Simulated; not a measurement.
# Ru2B4, PBE: a self-consistent calculation at fixed positions

Program: an electronic-structure code (development build), plane waves with its own PAW datasets. The cell is a known structure type with other elements put in, then strained and with its atoms displaced. It was generated, and needn't be a real material.

## Input

Lengths are in Å, energies in eV and positions fractional. Keys for the starting density, mixing and convergence are left out.

```yaml
crystal:
  lattice:
    - [0.02012, 3.79275, -0.077086]
    - [0.099883, -1.967501, 3.36719]
    - [3.299078, 1.913868, 0.065052]
  atoms:
    - { symbol: Ru, position: [0.99888, 0.993209, 0.998524] }
    - { symbol: Ru, position: [0.247211, 0.501701, 0.496969] }
    - { symbol: B, position: [0.67521, 0.998225, 0.657508] }
    - { symbol: B, position: [0.32719, 0.005416, 0.346016] }
    - { symbol: B, position: [0.566856, 0.491767, 0.845538] }
    - { symbol: B, position: [0.922635, 0.509567, 0.161351] }
kpoints:
  mp_grid: { grid: [6, 5, 6], shift: [0.5, 0.5, 0.0] }
magnetization:
  spin_polarized: false
scf:
  occupations: { method: fermi_dirac, width: 0.0198 }
  lower_state_search: "off"
hamiltonian:
  pseudopotentials: { kind: paw }
  xc: pbe
basis:
  ecutwfc: 420
```

## Result

- Free energy: -12376.6900 eV per cell, -2062.7817 eV per atom (its zero depends on the PAW datasets)
- Energy extrapolated to zero smearing: -12376.6900 eV per cell
- Valence electrons: 44
- k-points at the start of the run: 90
- Spin: not polarised

Electrons near each atom are the smooth valence density's integral over a sphere (radii in Å: Ru 1.40, B 1.15). The spheres may overlap, only waves up to 11 Å⁻¹ are summed, and the values aren't ionic charges.

| Atom | Electrons |
|---|---|
| Ru 1 | 17.11 |
| Ru 2 | 17.10 |
| B 3 | 3.77 |
| B 4 | 3.67 |
| B 5 | 3.80 |
| B 6 | 3.67 |

Long-wave Fourier components of the smooth valence density, as its integral over the cell times exp(-iG·r), in electrons:

| h k l | d, Å | Re | Im |
|---|---|---|---|
| 0 1 0 | 3.321 | 0.00 | 0.54 |
| 0 0 1 | 3.284 | -0.03 | -0.11 |
| 1 -1 0 | 3.013 | 8.29 | 8.02 |
| 1 -1 1 | 2.961 | 8.67 | -8.58 |
| 1 0 1 | 2.951 | 7.92 | 8.34 |
| 1 0 0 | 2.853 | 8.19 | -8.06 |
| 0 1 1 | 2.415 | 13.3 | 0.53 |
| 0 1 -1 | 2.263 | 12.2 | 0.01 |
| 2 -1 1 | 1.895 | 0.01 | -0.55 |
| 1 -2 0 | 1.894 | 5.04 | -5.19 |
| 1 -1 -1 | 1.851 | 5.94 | -6.07 |
| 1 0 2 | 1.849 | 6.09 | -5.71 |
| 1 -2 1 | 1.842 | 4.30 | 4.33 |
| 1 1 1 | 1.835 | 4.71 | -4.20 |

This state isn't known to be the ground state.
